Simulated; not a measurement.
# K2BrWO6, a composed functional: a self-consistent calculation at fixed positions

Program: an electronic-structure code (development build), plane waves with its own PAW datasets. The cell is a known structure type with other elements put in, then strained and with its atoms displaced. It was generated, and needn't be a real material.

## Input

Lengths are in Å, energies in eV and positions fractional. Keys for the starting density, mixing and convergence are left out.

```yaml
crystal:
  lattice:
    - [0.23834, 3.939303, 4.123571]
    - [4.49155, -0.036929, 4.39884]
    - [4.371098, 4.094121, 0.083523]
  atoms:
    - { symbol: K, position: [0.257958, 0.232093, 0.25404] }
    - { symbol: K, position: [0.75299, 0.744054, 0.747701] }
    - { symbol: Br, position: [0.992105, 0.992524, 0.002585] }
    - { symbol: W, position: [0.503296, 0.504671, 0.498502] }
    - { symbol: O, position: [0.727252, 0.265933, 0.255542] }
    - { symbol: O, position: [0.277913, 0.74653, 0.250582] }
    - { symbol: O, position: [0.26726, 0.735746, 0.732377] }
    - { symbol: O, position: [0.727552, 0.265289, 0.739147] }
    - { symbol: O, position: [0.271971, 0.267403, 0.737789] }
    - { symbol: O, position: [0.754827, 0.734387, 0.255523] }
kpoints:
  mp_grid: { grid: [4, 4, 4], shift: [0.0, 0.5, 0.0] }
magnetization:
  spin_polarized: false
scf:
  occupations: { method: gaussian, width: 0.1022 }
  lower_state_search: "off"
hamiltonian:
  pseudopotentials: { kind: paw }
  xc:
    exchange: { pbe: { weight: 1.0, kappa: 0.62, mu: 0.1976 } }
    correlation: pbe
basis:
  ecutwfc: 420
```

## Result

- Free energy: -19561.7055 eV per cell, -1956.1705 eV per atom (its zero depends on the PAW datasets)
- Energy extrapolated to zero smearing: -19561.6954 eV per cell
- Valence electrons: 75
- k-points at the start of the run: 32
- Spin: not polarised

Electrons near each atom are the smooth valence density's integral over a sphere (radii in Å: K 1.40, Br 1.40, W 1.40, O 0.95). The spheres may overlap, only waves up to 11 Å⁻¹ are summed, and the values aren't ionic charges.

| Atom | Electrons |
|---|---|
| K 1 | 7.86 |
| K 2 | 7.86 |
| Br 3 | 5.82 |
| W 4 | 12.97 |
| O 5 | 5.52 |
| O 6 | 5.62 |
| O 7 | 5.57 |
| O 8 | 5.65 |
| O 9 | 5.56 |
| O 10 | 5.57 |

Long-wave Fourier components of the smooth valence density, as its integral over the cell times exp(-iG·r), in electrons:

| h k l | d, Å | Re | Im |
|---|---|---|---|
| 0 1 0 | 4.989 | -8.07 | 0.56 |
| 1 1 1 | 4.925 | -8.82 | 0.81 |
| 0 0 1 | 4.818 | -7.77 | -0.20 |
| 1 0 0 | 4.577 | -9.43 | 0.44 |
| 0 1 1 | 4.299 | 11.2 | -1.22 |
| 1 1 0 | 4.205 | 11.1 | -0.11 |
| 1 0 1 | 4.030 | 11.0 | 0.30 |
| 1 2 1 | 3.142 | 11.6 | 0.71 |
| 1 1 2 | 2.987 | 10.9 | -1.07 |
| 0 1 -1 | 2.982 | 10.8 | 1.17 |
| 1 -1 0 | 2.896 | 10.5 | -2.02 |
| 1 0 -1 | 2.886 | 10.2 | 0.34 |
| 2 1 1 | 2.842 | 10.5 | 2.10 |
| 1 2 2 | 2.645 | -4.39 | 0.82 |

This state isn't known to be the ground state.
